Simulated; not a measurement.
# Ti4Sb2O8, PBE: a self-consistent calculation at fixed positions

Program: an electronic-structure code (development build), plane waves with its own PAW datasets. The cell is a known structure type with other elements put in, at an estimated volume. It was generated, and needn't be a real material.

## Input

Lengths are in Å, energies in eV and positions fractional. Keys for the starting density, mixing and convergence are left out.

```yaml
crystal:
  lattice:
    - [5.57096247, 0.0, 0.0]
    - [0.0, 9.81853044, 0.0]
    - [0.0, 0.0, 3.12744591]
  atoms:
    - { symbol: Ti, position: [0.0622, 0.3222, 0.5], spin: 1.0 }
    - { symbol: Ti, position: [0.9378, 0.6778, 0.5], spin: -1.0 }
    - { symbol: Ti, position: [0.5622, 0.1778, 0.5], spin: 1.0 }
    - { symbol: Ti, position: [0.4378, 0.8222, 0.5], spin: -1.0 }
    - { symbol: Sb, position: [0.0, 0.0, 0.0] }
    - { symbol: Sb, position: [0.5, 0.5, 0.0] }
    - { symbol: O, position: [0.2295, 0.0433, 0.5] }
    - { symbol: O, position: [0.7705, 0.9567, 0.5] }
    - { symbol: O, position: [0.7295, 0.4567, 0.5] }
    - { symbol: O, position: [0.2705, 0.5433, 0.5] }
    - { symbol: O, position: [0.3722, 0.3141, 0.0] }
    - { symbol: O, position: [0.6278, 0.6859, 0.0] }
    - { symbol: O, position: [0.8722, 0.1859, 0.0] }
    - { symbol: O, position: [0.1278, 0.8141, 0.0] }
kpoints:
  mp_grid: { grid: [3, 2, 6], shift: [0.5, 0.0, 0.0] }
magnetization:
  spin_polarized: true
scf:
  occupations: { method: fermi_dirac, width: 0.059 }
hamiltonian:
  pseudopotentials: { kind: paw }
  xc: pbe
basis:
  ecutwfc: 420
```

## Result

- Free energy: -27506.7292 eV per cell, -1964.7664 eV per atom (its zero depends on the PAW datasets)
- Energy extrapolated to zero smearing: -27506.6807 eV per cell
- Valence electrons: 126
- k-points at the start of the run: 16
- Spin: collinear
- Total spin moment of the cell: about 0.0 μB

Electrons near each atom are the smooth valence density's integral over a sphere (radii in Å: Ti 1.40, Sb 1.40, O 0.95). The spheres may overlap, only waves up to 11 Å⁻¹ are summed, and the values aren't ionic charges. The spin moments are the program's own, from other spheres that don't overlap.

| Atom | Electrons | Spin moment, μB |
|---|---|---|
| Ti 1 | 10.73 | 0.98 |
| Ti 2 | 10.73 | -0.98 |
| Ti 3 | 10.73 | 0.98 |
| Ti 4 | 10.73 | -0.98 |
| Sb 5 | 13.88 | 0.00 |
| Sb 6 | 13.88 | 0.00 |
| O 7 | 5.72 | 0.02 |
| O 8 | 5.72 | -0.02 |
| O 9 | 5.72 | 0.02 |
| O 10 | 5.72 | -0.02 |
| O 11 | 5.73 | -0.01 |
| O 12 | 5.73 | 0.01 |
| O 13 | 5.73 | -0.01 |
| O 14 | 5.73 | 0.01 |

Long-wave Fourier components of the smooth valence density, as its integral over the cell times exp(-iG·r), in electrons:

| h k l | d, Å | Re | Im |
|---|---|---|---|
| 0 2 0 | 4.909 | 3.33 | 0.00 |
| 1 1 0 | 4.845 | 16.3 | 0.00 |
| 1 -1 0 | 4.845 | 16.3 | 0.00 |
| 1 2 0 | 3.683 | 10.1 | 0.00 |
| 1 -2 0 | 3.683 | -10.1 | 0.00 |
| 0 0 1 | 3.127 | -12.0 | 0.00 |
| 1 3 0 | 2.822 | 32.3 | 0.00 |
| 1 -3 0 | 2.822 | 32.3 | 0.00 |
| 2 0 0 | 2.785 | 19.2 | 0.00 |
| 2 1 0 | 2.680 | -2.89 | 0.00 |
| 2 -1 0 | 2.680 | 2.89 | 0.00 |
| 0 2 1 | 2.638 | 6.72 | 0.00 |
| 0 2 -1 | 2.638 | 6.72 | 0.00 |
| 1 1 1 | 2.628 | 28.7 | 0.00 |

This state isn't known to be the ground state.
